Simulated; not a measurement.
# BaF6Cr, a composed functional: a self-consistent calculation at fixed positions

Program: an electronic-structure code (development build), plane waves with its own PAW datasets. The cell is strained, with displaced atoms. It was generated, and needn't be a real material.

## Input

Lengths are in Å, energies in eV and positions fractional. Keys for the starting density, mixing and convergence are left out.

```yaml
crystal:
  lattice:
    - [3.766999, 2.188525, 2.456552]
    - [-3.758252, 2.191325, 2.440591]
    - [0.006798, -4.367012, 2.437157]
  atoms:
    - { symbol: Ba, position: [0.530661, 0.519906, 0.547252] }
    - { symbol: F, position: [0.32069, 0.965997, 0.256166] }
    - { symbol: F, position: [0.266687, 0.25925, 0.895782] }
    - { symbol: F, position: [0.899932, 0.264468, 0.228145] }
    - { symbol: F, position: [0.755347, 0.101982, 0.767015] }
    - { symbol: F, position: [0.052507, 0.733371, 0.721751] }
    - { symbol: F, position: [0.707811, 0.687864, 0.13477] }
    - { symbol: Cr, position: [0.002705, 0.029546, 0.970721] }
kpoints:
  mp_grid: { grid: [2, 2, 2], shift: [0, 0, 0] }
magnetization:
  spin_polarized: false
scf:
  occupations: { method: fermi_dirac }
hamiltonian:
  pseudopotentials: { kind: paw }
  xc:
    exchange: pbe
    correlation: pbe
    exx: { coeff: 0.195, omega: 0.128 }
basis:
  ecutwfc: 420
```

## Result

The hybrid ran on the mesh above. Its free energy and density were then corrected to a 4×4×4 mesh, by adding the change that a PBE run showed between the two meshes.

- Free energy: -14183.7673 eV per cell, -1772.9709 eV per atom (its zero depends on the PAW datasets)
- Valence electrons: 66
- k-points at the start of the run: 8
- Spin: not polarised

Electrons near each atom are the smooth valence density's integral over a sphere (radii in Å: Ba 1.40, F 0.96, Cr 1.40). The spheres may overlap, only waves up to 11 Å⁻¹ are summed, and the values aren't ionic charges.

| Atom | Electrons |
|---|---|
| Ba 1 | 7.29 |
| F 2 | 6.69 |
| F 3 | 6.76 |
| F 4 | 6.73 |
| F 5 | 6.86 |
| F 6 | 6.74 |
| F 7 | 6.69 |
| Cr 8 | 15.51 |

Long-wave Fourier components of the smooth valence density, as its integral over the cell times exp(-iG·r), in electrons:

| h k l | d, Å | Re | Im |
|---|---|---|---|
| 1 0 0 | 4.888 | 11.6 | 3.11 |
| 0 0 1 | 4.880 | 14.9 | 2.64 |
| 0 1 0 | 4.872 | 12.4 | -4.11 |
| 0 1 -1 | 3.781 | 11.9 | -6.48 |
| 1 0 -1 | 3.779 | 10.9 | -5.13 |
| 1 -1 0 | 3.763 | 13.4 | -0.52 |
| 1 1 0 | 3.205 | 9.08 | -6.22 |
| 1 0 1 | 3.200 | 12.9 | 4.74 |
| 0 1 1 | 3.189 | 12.2 | -4.51 |
| 1 1 -1 | 2.997 | 20.8 | -8.92 |
| 1 -1 1 | 2.985 | 12.8 | 6.70 |
| 1 -1 -1 | 2.975 | 13.6 | -0.30 |
| 1 1 1 | 2.445 | -19.6 | 1.63 |
| 2 0 0 | 2.444 | -1.51 | 3.17 |

This state isn't known to be the ground state.
